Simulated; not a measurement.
# Sn4Ce2Li2, PBE: a self-consistent calculation at fixed positions

Program: an electronic-structure code (development build), plane waves with its own PAW datasets. The cell is strained, with displaced atoms. It was generated, and needn't be a real material.

## Input

Lengths are in Å, energies in eV and positions fractional. Keys for the starting density, mixing and convergence are left out.

```yaml
crystal:
  lattice:
    - [4.42214, 0.076768, 0.065666]
    - [2.055047, -9.023128, 0.031018]
    - [-0.066833, -0.000909, -4.68709]
  atoms:
    - { symbol: Sn, position: [0.449231, 0.082135, 0.743429] }
    - { symbol: Sn, position: [0.531149, 0.926554, 0.257875] }
    - { symbol: Ce, position: [0.102461, 0.802129, 0.756344] }
    - { symbol: Ce, position: [0.864407, 0.2074, 0.27082] }
    - { symbol: Sn, position: [0.744241, 0.495534, 0.769593] }
    - { symbol: Sn, position: [0.25974, 0.516851, 0.266399] }
    - { symbol: Li, position: [0.299578, 0.372046, 0.756521] }
    - { symbol: Li, position: [0.703342, 0.621577, 0.239847] }
kpoints:
  mp_grid: { grid: [4, 2, 4], shift: [0.0, 0.0, 0.5] }
magnetization:
  spin_polarized: false
scf:
  occupations: { method: fermi_dirac }
  lower_state_search: "off"
hamiltonian:
  pseudopotentials: { kind: paw }
  xc: pbe
basis:
  ecutwfc: 420
```

## Result

- Free energy: -37660.7159 eV per cell, -4707.5895 eV per atom (its zero depends on the PAW datasets)
- Energy extrapolated to zero smearing: -37660.4649 eV per cell
- Valence electrons: 86
- k-points at the start of the run: 16
- Spin: not polarised

Electrons near each atom are the smooth valence density's integral over a sphere (radii in Å: Sn 1.40, Ce 1.40, Li 1.40). The spheres may overlap, only waves up to 11 Å⁻¹ are summed, and the values aren't ionic charges.

| Atom | Electrons |
|---|---|
| Sn 1 | 12.44 |
| Sn 2 | 12.42 |
| Ce 3 | 9.27 |
| Ce 4 | 9.28 |
| Sn 5 | 12.37 |
| Sn 6 | 12.38 |
| Li 7 | 3.18 |
| Li 8 | 3.29 |

Long-wave Fourier components of the smooth valence density, as the integral over the cell of the density times exp(-iG·r), in electrons:

| h k l | d, Å | Re | Im |
|---|---|---|---|
| 0 1 0 | 9.057 | -0.71 | 0.12 |
| 0 0 1 | 4.686 | -1.25 | 0.04 |
| 0 2 0 | 4.529 | 20.7 | -1.56 |
| 1 0 0 | 4.327 | -12.1 | -0.11 |
| 1 1 0 | 4.259 | -7.60 | 0.08 |
| 0 1 -1 | 4.162 | -2.34 | 0.84 |
| 0 1 1 | 4.161 | -0.40 | 1.22 |
| 1 -1 0 | 3.626 | -15.6 | -2.06 |
| 1 2 0 | 3.509 | -15.8 | 0.22 |
| 0 2 -1 | 3.257 | -2.34 | 1.12 |
| 0 2 1 | 3.256 | 2.69 | 0.15 |
| 1 0 -1 | 3.225 | 2.71 | 0.22 |
| 1 1 -1 | 3.197 | -4.51 | -0.15 |
| 1 0 1 | 3.135 | -1.93 | 2.56 |

This state isn't known to be the ground state. Spin polarisation was switched off, and a magnetic state may lie much lower.
